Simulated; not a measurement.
# SrPdSn3, r2SCAN: a self-consistent calculation at fixed positions

Program: an electronic-structure code (development build), plane waves with its own PAW datasets. The cell is strained, with displaced atoms. It was generated, and needn't be a real material.

## Input

Lengths are in Å, energies in eV and positions fractional. Keys for the starting density, mixing and convergence are left out.

```yaml
crystal:
  lattice:
    - [-0.001843, 4.739304, -0.012444]
    - [4.808071, -0.001843, -0.035808]
    - [2.445089, 2.383318, -5.671794]
  atoms:
    - { symbol: Sr, position: [0.988635, 0.001694, 0.981045] }
    - { symbol: Pd, position: [0.562637, 0.658349, 0.715657] }
    - { symbol: Sn, position: [0.748387, 0.233366, 0.523651] }
    - { symbol: Sn, position: [0.202265, 0.703018, 0.512884] }
    - { symbol: Sn, position: [0.431014, 0.445149, 0.177808] }
kpoints:
  mp_grid: { grid: [4, 4, 3], shift: [0.5, 0.5, 0.0] }
magnetization:
  spin_polarized: true
  magnetic_field: -137.71
scf:
  occupations: { method: fermi_dirac }
hamiltonian:
  pseudopotentials: { kind: paw }
  xc: r2scan
basis:
  ecutwfc: 500
```

## Result

- Free energy: -28659.1978 eV per cell, -5731.8396 eV per atom (its zero depends on the PAW datasets)
- Energy extrapolated to zero smearing: -28659.1751 eV per cell
- Valence electrons: 70
- k-points at the start of the run: 24
- Spin: collinear, with every site's spin moment under 0.01 μB

Electrons near each atom are the smooth valence density's integral over a sphere (radii in Å: Sr 1.40, Pd 1.40, Sn 1.40). The spheres may overlap, only waves up to 11 Å⁻¹ are summed, and the values aren't ionic charges.

| Atom | Electrons |
|---|---|
| Sr 1 | 8.00 |
| Pd 2 | 17.50 |
| Sn 3 | 12.31 |
| Sn 4 | 12.36 |
| Sn 5 | 12.32 |

Long-wave Fourier components of the smooth valence density, as its integral over the cell times exp(-iG·r), in electrons:

| h k l | d, Å | Re | Im |
|---|---|---|---|
| 0 0 1 | 5.647 | -13.9 | 8.54 |
| 0 1 1 | 4.447 | -8.71 | -2.10 |
| 0 1 0 | 4.400 | -13.4 | 8.25 |
| 1 0 1 | 4.378 | -8.12 | -6.64 |
| 1 0 0 | 4.362 | -13.6 | 2.08 |
| 1 -1 0 | 3.377 | 6.64 | 9.25 |
| 1 1 1 | 3.374 | 8.44 | -1.24 |
| 0 1 2 | 2.986 | 14.2 | 2.63 |
| 1 0 2 | 2.955 | 21.1 | 9.46 |
| 0 1 -1 | 2.943 | 15.3 | -4.24 |
| 1 0 -1 | 2.940 | 9.16 | 0.68 |
| 1 1 2 | 2.914 | 13.5 | 4.63 |
| 1 -1 -1 | 2.907 | 27.3 | -2.19 |
| 1 -1 1 | 2.889 | 15.6 | -0.68 |

This state isn't known to be the ground state.
